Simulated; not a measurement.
# Al6Ni4O2, PBE +U: a self-consistent calculation at fixed positions

Program: an electronic-structure code (development build), plane waves with its own PAW datasets. The cell is a known structure type with other elements put in, then strained and with its atoms displaced. It was generated, and needn't be a real material.

## Input

Lengths are in Å, energies in eV and positions fractional. Keys for the starting density, mixing and convergence are left out.

```yaml
crystal:
  lattice:
    - [4.633288, 3.600174, 0.038578]
    - [4.560053, -3.505073, -0.012562]
    - [-0.013138, -0.033536, -4.568291]
  atoms:
    - { symbol: Al, position: [0.470785, 0.925208, 0.749049] }
    - { symbol: Al, position: [0.558588, 0.083856, 0.198905] }
    - { symbol: Al, position: [0.901327, 0.522773, 0.192121] }
    - { symbol: Al, position: [0.077336, 0.569609, 0.753608] }
    - { symbol: Ni, position: [0.163452, 0.191038, 0.028385] }
    - { symbol: Ni, position: [0.810794, 0.785918, 0.537629] }
    - { symbol: Ni, position: [0.81051, 0.8241, 0.020348] }
    - { symbol: Ni, position: [0.230766, 0.19833, 0.464738] }
    - { symbol: Al, position: [0.047046, 0.942815, 0.743848] }
    - { symbol: Al, position: [0.910713, 0.041044, 0.272866] }
    - { symbol: O, position: [0.651535, 0.389053, 0.731515] }
    - { symbol: O, position: [0.357743, 0.639597, 0.262525] }
kpoints:
  mp_grid: { grid: [3, 3, 4], shift: [0.0, 0.5, 0.0] }
magnetization:
  spin_polarized: true
scf:
  occupations: { method: fermi_dirac, width: 0.0458 }
hamiltonian:
  pseudopotentials: { kind: paw }
  xc: pbe
  hubbard:
    projectors: all-electron-ortho-atomic
    sites: [{ species: Ni, l: d, u_eff: 4.38 }]
basis:
  ecutwfc: 420
```

## Result

- Free energy: -27694.7172 eV per cell, -2307.8931 eV per atom (its zero depends on the PAW datasets)
- Energy extrapolated to zero smearing: -27694.6998 eV per cell
- Valence electrons: 102
- k-points at the start of the run: 19
- Spin: collinear, with every site's spin moment under 0.01 μB

Electrons near each atom are the smooth valence density's integral over a sphere (radii in Å: Al 1.40, Ni 1.38, O 0.95). The spheres may overlap, only waves up to 11 Å⁻¹ are summed, and the values aren't ionic charges.

| Atom | Electrons |
|---|---|
| Al 1 | 2.67 |
| Al 2 | 3.11 |
| Al 3 | 3.38 |
| Al 4 | 3.07 |
| Ni 5 | 18.64 |
| Ni 6 | 18.94 |
| Ni 7 | 19.32 |
| Ni 8 | 18.40 |
| Al 9 | 3.50 |
| Al 10 | 3.85 |
| O 11 | 5.29 |
| O 12 | 5.29 |

Long-wave Fourier components of the smooth valence density, as its integral over the cell times exp(-iG·r), in electrons:

| h k l | d, Å | Re | Im |
|---|---|---|---|
| 1 0 0 | 5.678 | 19.2 | 1.37 |
| 0 1 0 | 5.566 | 17.9 | 1.70 |
| 1 1 0 | 4.596 | -38.4 | 1.68 |
| 0 0 1 | 4.568 | 0.22 | -4.47 |
| 1 0 -1 | 3.585 | 19.0 | 2.99 |
| 1 -1 0 | 3.552 | 55.0 | -1.99 |
| 0 1 1 | 3.545 | 2.66 | -3.42 |
| 1 0 1 | 3.533 | -6.30 | 1.48 |
| 0 1 -1 | 3.517 | 6.19 | 1.87 |
| 1 1 -1 | 3.249 | 6.88 | -4.98 |
| 1 1 1 | 3.231 | 2.13 | 0.46 |
| 2 0 0 | 2.839 | -39.0 | 3.72 |
| 2 1 0 | 2.835 | -47.9 | 1.76 |
| 1 -1 -1 | 2.824 | -8.83 | 11.5 |

This state isn't known to be the ground state.
